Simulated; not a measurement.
# N8Li2K4Mn2, r2SCAN: a self-consistent calculation at fixed positions

Program: an electronic-structure code (development build), plane waves with its own PAW datasets. The cell is a known structure type with other elements put in, at an estimated volume. It was generated, and needn't be a real material.

## Input

Lengths are in Å, energies in eV and positions fractional. Keys for the starting density, mixing and convergence are left out.

```yaml
crystal:
  lattice:
    - [4.232124, 3.922272, 0.0]
    - [4.232124, -3.922272, 0.0]
    - [0.030601, 0.0, -7.623738]
  atoms:
    - { symbol: "N", position: [0.0924, 0.0924, 0.8402] }
    - { symbol: "N", position: [0.9076, 0.9076, 0.1598] }
    - { symbol: "N", position: [0.2781, 0.2781, 0.5289] }
    - { symbol: "N", position: [0.7219, 0.7219, 0.4711] }
    - { symbol: "N", position: [0.2066, 0.564, 0.8283] }
    - { symbol: "N", position: [0.436, 0.7934, 0.1717] }
    - { symbol: "N", position: [0.7934, 0.436, 0.1717] }
    - { symbol: "N", position: [0.564, 0.2066, 0.8283] }
    - { symbol: Li, position: [0.1751, 0.8249, 0.0] }
    - { symbol: Li, position: [0.8249, 0.1751, 0.0] }
    - { symbol: K, position: [0.2178, 0.7822, 0.5] }
    - { symbol: K, position: [0.7822, 0.2178, 0.5] }
    - { symbol: Mn, position: [0.7146, 0.7146, 0.2443] }
    - { symbol: Mn, position: [0.2854, 0.2854, 0.7557] }
    - { symbol: K, position: [0.2966, 0.2966, 0.1782] }
    - { symbol: K, position: [0.7034, 0.7034, 0.8218] }
kpoints:
  mp_grid: { grid: [3, 3, 3], shift: [0.0, 0.0, 0.5] }
magnetization:
  spin_polarized: false
scf:
  occupations: { method: gaussian, width: 0.1019 }
  lower_state_search: "off"
hamiltonian:
  pseudopotentials: { kind: paw }
  xc: r2scan
basis:
  ecutwfc: 500
```

## Result

- Free energy: -17464.8761 eV per cell, -1091.5548 eV per atom (its zero depends on the PAW datasets)
- Energy extrapolated to zero smearing: -17464.8212 eV per cell
- Valence electrons: 112
- k-points at the start of the run: 10
- Spin: not polarised

Electrons near each atom are the smooth valence density's integral over a sphere (radii in Å: N 1.02, Li 1.40, K 1.40, Mn 1.40). The spheres may overlap, only waves up to 11 Å⁻¹ are summed, and the values aren't ionic charges.

| Atom | Electrons |
|---|---|
| N 1 | 4.73 |
| N 2 | 4.73 |
| N 3 | 4.70 |
| N 4 | 4.70 |
| N 5 | 4.71 |
| N 6 | 4.71 |
| N 7 | 4.71 |
| N 8 | 4.71 |
| Li 9 | 3.57 |
| Li 10 | 3.57 |
| K 11 | 7.87 |
| K 12 | 7.87 |
| Mn 13 | 16.77 |
| Mn 14 | 16.77 |
| K 15 | 7.86 |
| K 16 | 7.86 |

Long-wave Fourier components of the smooth valence density, as its integral over the cell times exp(-iG·r), in electrons:

| h k l | d, Å | Re | Im |
|---|---|---|---|
| 0 0 1 | 7.624 | 2.13 | 0.00 |
| 0 1 0 | 5.753 | -4.75 | 0.00 |
| 1 0 0 | 5.753 | -4.75 | 0.00 |
| 0 1 1 | 4.598 | 22.8 | 0.00 |
| 1 0 1 | 4.598 | 22.8 | 0.00 |
| 0 1 -1 | 4.587 | -22.3 | 0.00 |
| 1 0 -1 | 4.587 | -22.3 | 0.00 |
| 1 1 0 | 4.232 | -17.5 | 0.00 |
| 1 -1 0 | 3.922 | 28.0 | 0.00 |
| 0 0 2 | 3.812 | -18.9 | 0.00 |
| 1 1 1 | 3.707 | -14.9 | 0.00 |
| 1 1 -1 | 3.694 | 9.25 | 0.00 |
| 1 -1 1 | 3.488 | 5.99 | 0.00 |
| 1 -1 -1 | 3.488 | 5.99 | 0.00 |

This state isn't known to be the ground state.
